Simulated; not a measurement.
# Cd2Cr4S8, PBEsol: a self-consistent calculation at fixed positions

Program: an electronic-structure code (development build), plane waves with its own PAW datasets. The cell is a known structure type with other elements put in, then strained and with its atoms displaced. It was generated, and needn't be a real material.

## Input

Lengths are in Å, energies in eV and positions fractional. Keys for the starting density, mixing and convergence are left out.

```yaml
crystal:
  lattice:
    - [-0.02284, 5.097113, 4.989891]
    - [5.031543, 0.049507, 4.917543]
    - [5.024952, 5.018174, 0.056099]
  atoms:
    - { symbol: Cd, position: [0.124188, 0.133359, 0.120656] }
    - { symbol: Cd, position: [0.865898, 0.872006, 0.887234] }
    - { symbol: Cr, position: [0.518736, 0.498892, 0.495512] }
    - { symbol: Cr, position: [0.000853, 0.507719, 0.488625] }
    - { symbol: Cr, position: [0.503313, 0.507667, 0.985802] }
    - { symbol: Cr, position: [0.512372, 0.981496, 0.505624] }
    - { symbol: S, position: [0.256631, 0.263354, 0.267814] }
    - { symbol: S, position: [0.301426, 0.742433, 0.736155] }
    - { symbol: S, position: [0.266921, 0.255754, 0.713351] }
    - { symbol: S, position: [0.754155, 0.284595, 0.729746] }
    - { symbol: S, position: [0.707222, 0.254667, 0.278975] }
    - { symbol: S, position: [0.722116, 0.732889, 0.756058] }
    - { symbol: S, position: [0.280334, 0.728847, 0.256725] }
    - { symbol: S, position: [0.73039, 0.741496, 0.298097] }
kpoints:
  mp_grid: { grid: [3, 3, 3], shift: [0.5, 0.5, 0.5] }
magnetization:
  spin_polarized: false
scf:
  occupations: { method: fermi_dirac, width: 0.0235 }
  lower_state_search: "off"
hamiltonian:
  pseudopotentials: { kind: paw }
  xc: pbesol
basis:
  ecutwfc: 420
```

## Result

- Free energy: -36848.6013 eV per cell, -2632.0430 eV per atom (its zero depends on the PAW datasets)
- Energy extrapolated to zero smearing: -36848.5682 eV per cell
- Valence electrons: 144
- k-points at the start of the run: 14
- Spin: not polarised

Electrons near each atom are the smooth valence density's integral over a sphere (radii in Å: Cd 1.40, Cr 1.40, S 1.32). The spheres may overlap, only waves up to 11 Å⁻¹ are summed, and the values aren't ionic charges.

| Atom | Electrons |
|---|---|
| Cd 1 | 19.11 |
| Cd 2 | 19.01 |
| Cr 3 | 13.61 |
| Cr 4 | 13.48 |
| Cr 5 | 13.64 |
| Cr 6 | 13.80 |
| S 7 | 5.44 |
| S 8 | 5.51 |
| S 9 | 5.43 |
| S 10 | 5.49 |
| S 11 | 5.45 |
| S 12 | 5.54 |
| S 13 | 5.43 |
| S 14 | 5.62 |

Long-wave Fourier components of the smooth valence density, as its integral over the cell times exp(-iG·r), in electrons:

| h k l | d, Å | Re | Im |
|---|---|---|---|
| 1 0 0 | 5.839 | -6.00 | 3.39 |
| 1 1 1 | 5.804 | 4.07 | 1.65 |
| 0 1 0 | 5.726 | -4.02 | 2.13 |
| 0 0 1 | 5.717 | -3.41 | -0.21 |
| 0 1 1 | 5.040 | 0.58 | -0.11 |
| 1 0 1 | 5.032 | 0.82 | -4.24 |
| 1 1 0 | 4.924 | -2.27 | -4.28 |
| 1 -1 0 | 3.571 | 30.3 | 3.02 |
| 2 1 1 | 3.566 | -30.6 | -0.38 |
| 1 1 2 | 3.550 | -30.2 | 1.44 |
| 1 0 -1 | 3.528 | 30.2 | 1.18 |
| 1 2 1 | 3.517 | -30.0 | 1.42 |
| 0 1 -1 | 3.475 | 29.7 | -0.15 |
| 2 0 1 | 3.056 | -37.3 | 3.03 |

This state isn't known to be the ground state.
